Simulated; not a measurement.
# Cr2O6K2, PBEsol +U: a self-consistent calculation at fixed positions

Program: an electronic-structure code (development build), plane waves with its own PAW datasets. The cell is a known structure type with other elements put in, at an estimated volume. It was generated, and needn't be a real material.

## Input

Lengths are in Å, energies in eV and positions fractional. Keys for the starting density, mixing and convergence are left out.

```yaml
crystal:
  lattice:
    - [0.0, 3.77662621, 3.77662621]
    - [3.77662621, 0.0, 3.77662621]
    - [3.77662621, 3.77662621, 0.0]
  atoms:
    - { symbol: Cr, position: [0.0, 0.0, 0.0], spin: 1.0 }
    - { symbol: Cr, position: [0.5, 0.5, 0.5], spin: 1.0 }
    - { symbol: O, position: [0.75, 0.25, 0.25] }
    - { symbol: O, position: [0.25, 0.75, 0.75] }
    - { symbol: O, position: [0.25, 0.75, 0.25] }
    - { symbol: O, position: [0.75, 0.25, 0.75] }
    - { symbol: O, position: [0.25, 0.25, 0.75] }
    - { symbol: O, position: [0.75, 0.75, 0.25] }
    - { symbol: K, position: [0.25, 0.25, 0.25] }
    - { symbol: K, position: [0.75, 0.75, 0.75] }
kpoints:
  mp_grid: { grid: [4, 4, 4], shift: [0.0, 0.0, 0.0] }
magnetization:
  spin_polarized: true
scf:
  occupations: { method: fermi_dirac }
hamiltonian:
  pseudopotentials: { kind: paw }
  xc: pbesol
  hubbard:
    projectors: all-electron-ortho-atomic
    sites: [{ species: Cr, l: d, u_eff: 4.66 }]
basis:
  ecutwfc: 420
```

## Result

- Free energy: -13087.7606 eV per cell, -1308.7761 eV per atom (its zero depends on the PAW datasets)
- Energy extrapolated to zero smearing: -13087.6560 eV per cell
- Valence electrons: 82
- k-points at the start of the run: 8
- Spin: collinear
- Total spin moment of the cell: about 2.0 μB

Electrons near each atom are the smooth valence density's integral over a sphere (radii in Å: Cr 1.40, O 0.95, K 1.40). The spheres may overlap, only waves up to 11 Å⁻¹ are summed, and the values aren't ionic charges. The spin moments are the program's own, from other spheres that don't overlap.

| Atom | Electrons | Spin moment, μB |
|---|---|---|
| Cr 1 | 14.83 | 1.73 |
| Cr 2 | 14.83 | 1.73 |
| O 3 | 5.65 | -0.33 |
| O 4 | 5.65 | -0.33 |
| O 5 | 5.65 | -0.33 |
| O 6 | 5.65 | -0.33 |
| O 7 | 5.65 | -0.33 |
| O 8 | 5.65 | -0.33 |
| K 9 | 8.02 | -0.01 |
| K 10 | 8.02 | -0.01 |

Long-wave Fourier components of the smooth valence density, as its integral over the cell times exp(-iG·r), in electrons:

| h k l | d, Å | Re | Im |
|---|---|---|---|
| 0 1 1 | 3.777 | 18.6 | 0.00 |
| 1 0 1 | 3.777 | 18.6 | 0.00 |
| 1 1 0 | 3.777 | 18.6 | 0.00 |
| 1 -1 0 | 2.671 | 17.7 | 0.00 |
| 0 1 -1 | 2.671 | 17.7 | 0.00 |
| 1 0 -1 | 2.671 | 17.7 | 0.00 |
| 1 1 2 | 2.671 | 17.7 | 0.00 |
| 1 2 1 | 2.671 | 17.7 | 0.00 |
| 2 1 1 | 2.671 | 17.7 | 0.00 |
| 0 2 0 | 2.180 | -12.6 | 0.00 |
| 2 0 0 | 2.180 | -12.6 | 0.00 |
| 0 0 2 | 2.180 | -12.6 | 0.00 |
| 2 2 2 | 2.180 | -12.6 | 0.00 |
| 0 2 2 | 1.888 | 33.9 | 0.00 |

This state isn't known to be the ground state.
